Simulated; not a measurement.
# Sb4Zr4Ga4, PBE: a self-consistent calculation at fixed positions

Program: an electronic-structure code (development build), plane waves with its own PAW datasets. The cell is a known structure type with other elements put in, then strained and with its atoms displaced. It was generated, and needn't be a real material.

## Input

Lengths are in Å, energies in eV and positions fractional. Keys for the starting density, mixing and convergence are left out.

```yaml
crystal:
  lattice:
    - [6.820064, -0.04633, -0.040478]
    - [-0.029162, 4.279344, 0.015205]
    - [-0.046751, 0.027901, 7.952027]
  atoms:
    - { symbol: Sb, position: [0.27073, 0.263401, 0.080738] }
    - { symbol: Sb, position: [0.241389, 0.75935, 0.608771] }
    - { symbol: Sb, position: [0.752751, 0.207613, 0.394138] }
    - { symbol: Sb, position: [0.746386, 0.737546, 0.898728] }
    - { symbol: Zr, position: [0.515738, 0.277656, 0.694744] }
    - { symbol: Zr, position: [0.979898, 0.773902, 0.19125] }
    - { symbol: Zr, position: [0.003239, 0.26885, 0.793666] }
    - { symbol: Zr, position: [0.46096, 0.748599, 0.30208] }
    - { symbol: Ga, position: [0.680211, 0.247532, 0.076555] }
    - { symbol: Ga, position: [0.88566, 0.781517, 0.56438] }
    - { symbol: Ga, position: [0.169184, 0.265691, 0.436129] }
    - { symbol: Ga, position: [0.355739, 0.761713, 0.939712] }
kpoints:
  mp_grid: { grid: [3, 4, 3], shift: [0.5, 0.5, 0.5] }
magnetization:
  spin_polarized: false
scf:
  occupations: { method: fermi_dirac }
  lower_state_search: "off"
hamiltonian:
  pseudopotentials: { kind: paw }
  xc: pbe
basis:
  ecutwfc: 420
```

## Result

- Free energy: -57803.9677 eV per cell, -4816.9973 eV per atom (its zero depends on the PAW datasets)
- Energy extrapolated to zero smearing: -57803.8358 eV per cell
- Valence electrons: 160
- k-points at the start of the run: 18
- Spin: not polarised

Electrons near each atom are the smooth valence density's integral over a sphere (radii in Å: Sb 1.40, Zr 1.40, Ga 1.40). The spheres may overlap, only waves up to 11 Å⁻¹ are summed, and the values aren't ionic charges.

| Atom | Electrons |
|---|---|
| Sb 1 | 13.43 |
| Sb 2 | 13.53 |
| Sb 3 | 13.41 |
| Sb 4 | 13.47 |
| Zr 5 | 10.08 |
| Zr 6 | 10.09 |
| Zr 7 | 10.12 |
| Zr 8 | 10.09 |
| Ga 9 | 12.33 |
| Ga 10 | 12.44 |
| Ga 11 | 12.28 |
| Ga 12 | 12.42 |

Long-wave Fourier components of the smooth valence density, as its integral over the cell times exp(-iG·r), in electrons:

| h k l | d, Å | Re | Im |
|---|---|---|---|
| 0 0 1 | 7.952 | 0.96 | 0.82 |
| 1 0 0 | 6.819 | 1.58 | -1.43 |
| 1 0 -1 | 5.207 | -15.7 | 0.99 |
| 1 0 1 | 5.147 | -12.5 | 4.87 |
| 0 1 0 | 4.279 | 2.55 | 0.30 |
| 0 0 2 | 3.976 | 16.9 | -1.79 |
| 0 1 1 | 3.779 | -15.9 | -2.63 |
| 0 1 -1 | 3.757 | 8.87 | 3.52 |
| 1 -1 0 | 3.647 | -0.70 | 1.87 |
| 1 1 0 | 3.603 | 5.13 | 5.96 |
| 1 0 -2 | 3.452 | 12.2 | -0.86 |
| 1 0 2 | 3.417 | -10.8 | -6.41 |
| 2 0 0 | 3.410 | -25.2 | 8.04 |
| 1 -1 -1 | 3.330 | -0.86 | -1.98 |

This state isn't known to be the ground state.
